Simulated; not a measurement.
# Ca2H2Ga2, LDA: a self-consistent calculation at fixed positions

Program: an electronic-structure code (development build), plane waves with its own PAW datasets. The cell is a known structure type with other elements put in, at an estimated volume, with no exact symmetry. It was generated, and needn't be a real material.

## Input

Lengths are in Å, energies in eV and positions fractional. Keys for the starting density, mixing and convergence are left out.

```yaml
crystal:
  lattice:
    - [3.65962901, 0.04191373, -0.03490539]
    - [0.04191373, 3.63002128, 0.05630811]
    - [-0.06218744, 0.1003203, 6.4552928]
  atoms:
    - { symbol: Ca, position: [0.053246, 0.48188, 0.179173] }
    - { symbol: Ca, position: [0.541815, 0.927096, 0.886236] }
    - { symbol: H, position: [0.005898, 0.969643, 0.00301] }
    - { symbol: H, position: [0.507495, 0.501615, 0.958344] }
    - { symbol: Ga, position: [0.962331, 0.461512, 0.693184] }
    - { symbol: Ga, position: [0.470452, 0.98085, 0.291397] }
kpoints:
  mp_grid: { grid: [5, 5, 3], shift: [0.0, 0.0, 0.5] }
magnetization:
  spin_polarized: false
scf:
  occupations: { method: fermi_dirac }
  lower_state_search: "off"
hamiltonian:
  pseudopotentials: { kind: paw }
  xc: lda
basis:
  ecutwfc: 420
```

## Result

- Free energy: -10988.5143 eV per cell, -1831.4190 eV per atom (its zero depends on the PAW datasets)
- Energy extrapolated to zero smearing: -10988.4651 eV per cell
- Valence electrons: 48
- k-points at the start of the run: 38
- Spin: not polarised

Electrons near each atom are the smooth valence density's integral over a sphere (radii in Å: Ca 1.40, H 0.66, Ga 1.40). The spheres may overlap, only waves up to 11 Å⁻¹ are summed, and the values aren't ionic charges.

| Atom | Electrons |
|---|---|
| Ca 1 | 8.95 |
| Ca 2 | 9.20 |
| H 3 | 0.70 |
| H 4 | 0.74 |
| Ga 5 | 11.87 |
| Ga 6 | 12.11 |

Long-wave Fourier components of the smooth valence density, as its integral over the cell times exp(-iG·r), in electrons:

| h k l | d, Å | Re | Im |
|---|---|---|---|
| 0 0 1 | 6.452 | 4.86 | -2.26 |
| 1 0 0 | 3.658 | -0.32 | 0.05 |
| 0 1 0 | 3.628 | -0.39 | 1.13 |
| 0 0 2 | 3.226 | -16.8 | 0.15 |
| 1 0 -1 | 3.210 | 3.84 | -8.39 |
| 0 1 1 | 3.206 | 3.14 | -6.55 |
| 1 0 1 | 3.156 | -9.24 | 8.40 |
| 0 1 -1 | 3.121 | 1.39 | 11.2 |
| 1 1 0 | 2.607 | -23.6 | -6.17 |
| 1 -1 0 | 2.546 | -23.0 | 4.52 |
| 0 1 2 | 2.449 | -1.59 | 17.7 |
| 1 0 -2 | 2.444 | -1.96 | 18.1 |
| 1 1 1 | 2.424 | 2.75 | 3.64 |
| 1 1 -1 | 2.410 | -2.38 | -0.20 |

This state isn't known to be the ground state.
